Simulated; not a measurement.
# CrCd7S8, r2SCAN: a self-consistent calculation at fixed positions

Program: an electronic-structure code (development build), plane waves with its own PAW datasets. The cell is a crystal's, with a point defect. It was generated, and needn't be a real material.

## Input

Lengths are in Å, energies in eV and positions fractional. Keys for the starting density, mixing and convergence are left out.

```yaml
crystal:
  lattice:
    - [0.0, 5.88653702, 5.88653702]
    - [5.88653702, 0.0, 5.88653702]
    - [5.88653702, 5.88653702, 0.0]
  atoms:
    - { symbol: Cr, position: [0.0, 0.0, 0.0], spin: 2.0 }
    - { symbol: Cd, position: [0.0, 0.0, 0.5] }
    - { symbol: Cd, position: [0.0, 0.5, 0.0] }
    - { symbol: Cd, position: [0.0, 0.5, 0.5] }
    - { symbol: Cd, position: [0.5, 0.0, 0.0] }
    - { symbol: Cd, position: [0.5, 0.0, 0.5] }
    - { symbol: Cd, position: [0.5, 0.5, 0.0] }
    - { symbol: Cd, position: [0.5, 0.5, 0.5] }
    - { symbol: S, position: [0.125410476, 0.125410476, 0.125410476] }
    - { symbol: S, position: [0.125410476, 0.125410476, 0.623768573] }
    - { symbol: S, position: [0.125410476, 0.623768573, 0.125410476] }
    - { symbol: S, position: [0.125, 0.625, 0.625] }
    - { symbol: S, position: [0.623768573, 0.125410476, 0.125410476] }
    - { symbol: S, position: [0.625, 0.125, 0.625] }
    - { symbol: S, position: [0.625, 0.625, 0.125] }
    - { symbol: S, position: [0.625, 0.625, 0.625] }
kpoints:
  mp_grid: { grid: [3, 3, 3], shift: [0.0, 0.0, 0.0] }
magnetization:
  spin_polarized: true
scf:
  occupations: { method: fermi_dirac, width: 0.0363 }
hamiltonian:
  pseudopotentials: { kind: paw }
  xc: r2scan
basis:
  ecutwfc: 500
total_charge: 2
```

## Result

- Free energy: -68530.8197 eV per cell, -4283.1762 eV per atom (its zero depends on the PAW datasets)
- Energy extrapolated to zero smearing: -68530.7936 eV per cell
- Valence electrons: 200
- k-points at the start of the run: 4
- Spin: collinear
- Total spin moment of the cell: about 2.9 μB

Electrons near each atom are the smooth valence density's integral over a sphere (radii in Å: Cr 1.40, Cd 1.40, S 1.32). The spheres may overlap, only waves up to 11 Å⁻¹ are summed, and the values aren't ionic charges. The spin moments are the program's own, from other spheres that don't overlap.

| Atom | Electrons | Spin moment, μB |
|---|---|---|
| Cr 1 | 12.65 | 3.21 |
| Cd 2 | 18.67 | 0.00 |
| Cd 3 | 18.67 | 0.00 |
| Cd 4 | 18.67 | 0.00 |
| Cd 5 | 18.67 | 0.00 |
| Cd 6 | 18.67 | 0.00 |
| Cd 7 | 18.67 | 0.00 |
| Cd 8 | 18.67 | 0.01 |
| S 9 | 5.27 | -0.16 |
| S 10 | 5.27 | -0.16 |
| S 11 | 5.27 | -0.16 |
| S 12 | 5.30 | 0.04 |
| S 13 | 5.27 | -0.16 |
| S 14 | 5.30 | 0.04 |
| S 15 | 5.30 | 0.04 |
| S 16 | 5.30 | 0.04 |

Long-wave Fourier components of the smooth valence density, as its integral over the cell times exp(-iG·r), in electrons:

| h k l | d, Å | Re | Im |
|---|---|---|---|
| 0 0 1 | 6.797 | -5.76 | 0.04 |
| 0 1 0 | 6.797 | -5.76 | 0.04 |
| 1 0 0 | 6.797 | -5.76 | 0.04 |
| 1 1 1 | 6.797 | -5.76 | -0.04 |
| 0 1 1 | 5.886 | -5.58 | 0.00 |
| 1 0 1 | 5.886 | -5.58 | 0.00 |
| 1 1 0 | 5.886 | -5.58 | 0.00 |
| 0 1 -1 | 4.162 | -5.05 | 0.00 |
| 1 0 -1 | 4.162 | -5.05 | 0.00 |
| 1 1 2 | 4.162 | -5.05 | 0.00 |
| 1 2 1 | 4.162 | -5.05 | 0.00 |
| 1 -1 0 | 4.162 | -5.05 | 0.00 |
| 2 1 1 | 4.162 | -5.05 | 0.00 |
| 0 1 2 | 3.550 | -4.64 | 0.00 |

This state isn't known to be the ground state.
